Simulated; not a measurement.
# La2Ni2Sb2O2, PBE: a self-consistent calculation at fixed positions

Program: an electronic-structure code (development build), plane waves with its own PAW datasets. The cell is a known structure type with other elements put in, then strained and with its atoms displaced. It was generated, and needn't be a real material.

## Input

Lengths are in Å, energies in eV and positions fractional. Keys for the starting density, mixing and convergence are left out.

```yaml
crystal:
  lattice:
    - [4.207273, -0.096713, -0.062816]
    - [-0.096713, 4.226105, 0.084269]
    - [-0.136065, 0.182534, 9.183575]
  atoms:
    - { symbol: La, position: [0.226515, 0.244726, 0.120521] }
    - { symbol: La, position: [0.75455, 0.774935, 0.876604] }
    - { symbol: Ni, position: [0.704122, 0.291143, 0.514444], spin: 2, spin_axis: [-0.15143, -0.47334, 0.86777] }
    - { symbol: Ni, position: [0.238335, 0.735503, 0.518231], spin: 2, spin_axis: [-0.63383, -0.76399, 0.12077] }
    - { symbol: Sb, position: [0.309282, 0.239289, 0.652725] }
    - { symbol: Sb, position: [0.704239, 0.760399, 0.320485] }
    - { symbol: O, position: [0.677458, 0.225615, 0.997409] }
    - { symbol: O, position: [0.208525, 0.739933, 0.004783] }
kpoints:
  mp_grid: { grid: [4, 4, 2], shift: [0.0, 0.5, 0.5] }
magnetization:
  noncollinear: true
  spin_orbit: false
scf:
  occupations: { method: fermi_dirac }
hamiltonian:
  pseudopotentials: { kind: paw }
  xc: pbe
basis:
  ecutwfc: 420
```

## Result

- Free energy: -38290.5618 eV per cell, -4786.3202 eV per atom (its zero depends on the PAW datasets)
- Energy extrapolated to zero smearing: -38290.4784 eV per cell
- Valence electrons: 100
- k-points at the start of the run: 16
- Spin: spinor wavefunctions, with every site's spin moment under 0.01 μB

Electrons near each atom are the smooth valence density's integral over a sphere (radii in Å: La 1.40, Ni 1.38, Sb 1.40, O 0.95). The spheres may overlap, only waves up to 11 Å⁻¹ are summed, and the values aren't ionic charges.

| Atom | Electrons |
|---|---|
| La 1 | 8.33 |
| La 2 | 8.31 |
| Ni 3 | 17.78 |
| Ni 4 | 17.55 |
| Sb 5 | 13.53 |
| Sb 6 | 13.14 |
| O 7 | 5.71 |
| O 8 | 5.72 |

Long-wave Fourier components of the smooth valence density, as its integral over the cell times exp(-iG·r), in electrons:

| h k l | d, Å | Re | Im |
|---|---|---|---|
| 0 0 1 | 9.175 | -23.1 | 2.41 |
| 0 0 2 | 4.588 | 30.9 | -8.56 |
| 0 1 0 | 4.220 | -2.20 | 0.41 |
| 1 0 0 | 4.203 | -10.4 | -0.58 |
| 0 1 1 | 3.892 | 16.0 | 1.05 |
| 1 0 -1 | 3.863 | -3.13 | 2.72 |
| 1 0 1 | 3.780 | 16.0 | 0.21 |
| 0 1 -1 | 3.779 | -4.50 | 1.11 |
| 0 1 2 | 3.168 | -28.4 | -1.14 |
| 1 0 -2 | 3.144 | 23.8 | -4.50 |
| 0 0 3 | 3.058 | -4.97 | 12.6 |
| 1 0 2 | 3.056 | -24.9 | -2.47 |
| 0 1 -2 | 3.048 | 17.6 | -3.81 |
| 1 -1 0 | 3.047 | -9.54 | -8.93 |

This state isn't known to be the ground state.
